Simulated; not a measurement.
# Ga3B4, PBEsol with spin-orbit coupling: a self-consistent calculation at fixed positions

Program: an electronic-structure code (development build), plane waves with its own PAW datasets. The cell is a known structure type with other elements put in, at an estimated volume. It was generated, and needn't be a real material.

## Input

Lengths are in Å, energies in eV and positions fractional. Keys for the starting density, mixing and convergence are left out.

```yaml
crystal:
  lattice:
    - [0.0, 3.208112, 0.0]
    - [3.126339, 0.0, 0.0]
    - [1.56317, 1.604056, -6.932388]
  atoms:
    - { symbol: Ga, position: [0.0, 0.0, 0.0] }
    - { symbol: Ga, position: [0.31247, 0.81247, 0.37506] }
    - { symbol: Ga, position: [0.68753, 0.18753, 0.62494] }
    - { symbol: B, position: [0.4345, 0.4345, 0.131] }
    - { symbol: B, position: [0.5655, 0.5655, 0.869] }
    - { symbol: B, position: [0.13649, 0.63649, 0.72702] }
    - { symbol: B, position: [0.86351, 0.36351, 0.27298] }
kpoints:
  mp_grid: { grid: [6, 6, 3], shift: [0.5, 0.0, 0.0] }
magnetization:
  noncollinear: true
  spin_orbit: true
scf:
  occupations: { method: cold, width: 0.0414 }
hamiltonian:
  pseudopotentials: { kind: paw_fr }
  xc: pbesol
basis:
  ecutwfc: 420
```

## Result

- Free energy: -11836.3455 eV per cell, -1690.9065 eV per atom (its zero depends on the PAW datasets)
- Energy extrapolated to zero smearing: -11836.3456 eV per cell
- Valence electrons: 51
- k-points at the start of the run: 54
- Spin: spinor wavefunctions, with every site's spin moment under 0.01 μB

Electrons near each atom are the smooth valence density's integral over a sphere (radii in Å: Ga 1.40, B 1.15). The spheres may overlap, only waves up to 11 Å⁻¹ are summed, and the values aren't ionic charges.

| Atom | Electrons |
|---|---|
| Ga 1 | 12.38 |
| Ga 2 | 12.39 |
| Ga 3 | 12.39 |
| B 4 | 3.13 |
| B 5 | 3.13 |
| B 6 | 3.01 |
| B 7 | 3.01 |

Long-wave Fourier components of the smooth valence density, as its integral over the cell times exp(-iG·r), in electrons:

| h k l | d, Å | Re | Im |
|---|---|---|---|
| 0 0 1 | 6.932 | -2.19 | 0.00 |
| 0 0 2 | 3.466 | 6.30 | 0.00 |
| 1 0 0 | 3.126 | 1.40 | 0.00 |
| 1 0 1 | 3.126 | 1.39 | 0.00 |
| 0 1 0 | 3.050 | 11.7 | 0.00 |
| 0 1 1 | 3.050 | 11.7 | 0.00 |
| 1 0 2 | 2.635 | 21.3 | 0.00 |
| 1 0 -1 | 2.635 | 21.3 | 0.00 |
| 0 1 -1 | 2.590 | -6.00 | 0.00 |
| 0 1 2 | 2.590 | -6.01 | 0.00 |
| 0 0 3 | 2.311 | 18.1 | 0.00 |
| 1 -1 0 | 2.239 | -7.52 | 0.00 |
| 1 1 1 | 2.239 | -7.53 | 0.00 |
| 1 -1 1 | 2.131 | 18.6 | 0.00 |

This state isn't known to be the ground state.
